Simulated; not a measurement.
# Se4Ge, r2SCAN with spin-orbit coupling: a self-consistent calculation at fixed positions

Program: an electronic-structure code (development build), plane waves with its own PAW datasets. The cell is a known structure type with other elements put in, at an estimated volume. It was generated, and needn't be a real material.

## Input

Lengths are in Å, energies in eV and positions fractional. Keys for the starting density, mixing and convergence are left out.

```yaml
crystal:
  lattice:
    - [-3.449865, 3.449865, 3.449865]
    - [3.449865, -3.449865, 3.449865]
    - [3.449865, 3.449865, -3.449865]
  atoms:
    - { symbol: Se, position: [0.3496, 0.3496, 0.3496] }
    - { symbol: Se, position: [0.6504, 0.0, 0.0] }
    - { symbol: Se, position: [0.0, 0.0, 0.6504] }
    - { symbol: Se, position: [0.0, 0.6504, 0.0] }
    - { symbol: Ge, position: [0.0, 0.0, 0.0] }
kpoints:
  mp_grid: { grid: [4, 4, 4], shift: [0.0, 0.0, 0.0] }
magnetization:
  noncollinear: true
  spin_orbit: true
scf:
  occupations: { method: fermi_dirac }
hamiltonian:
  pseudopotentials: { kind: paw_fr }
  xc: r2scan
basis:
  ecutwfc: 500
```

## Result

- Free energy: -26194.7519 eV per cell, -5238.9504 eV per atom (its zero depends on the PAW datasets)
- Energy extrapolated to zero smearing: -26194.6435 eV per cell
- Valence electrons: 78
- k-points at the start of the run: 8
- Spin: spinor wavefunctions, with every site's spin moment under 0.01 μB

Electrons near each atom are the smooth valence density's integral over a sphere (radii in Å: Se 1.40, Ge 1.40). The spheres may overlap, only waves up to 11 Å⁻¹ are summed, and the values aren't ionic charges.

| Atom | Electrons |
|---|---|
| Se 1 | 14.98 |
| Se 2 | 14.98 |
| Se 3 | 14.98 |
| Se 4 | 14.98 |
| Ge 5 | 14.41 |

Long-wave Fourier components of the smooth valence density, as its integral over the cell times exp(-iG·r), in electrons:

| h k l | d, Å | Re | Im |
|---|---|---|---|
| 0 0 1 | 4.879 | 23.0 | 0.00 |
| 0 1 0 | 4.879 | 23.0 | 0.00 |
| 0 1 -1 | 4.879 | 23.0 | 0.00 |
| 1 0 0 | 4.879 | 23.0 | 0.00 |
| 1 0 -1 | 4.879 | 23.0 | 0.00 |
| 1 -1 0 | 4.879 | 23.0 | 0.00 |
| 1 1 -1 | 3.450 | -17.1 | 0.00 |
| 1 -1 1 | 3.450 | -17.1 | 0.00 |
| 1 -1 -1 | 3.450 | -17.1 | 0.00 |
| 0 1 1 | 2.817 | 4.29 | 26.8 |
| 0 1 -2 | 2.817 | 4.29 | 26.8 |
| 0 2 -1 | 2.817 | 4.29 | -26.8 |
| 1 0 1 | 2.817 | 4.29 | 26.8 |
| 1 0 -2 | 2.817 | 4.29 | 26.8 |

A later search on this cell and these settings reached a lower state, so the state above isn't the ground state.
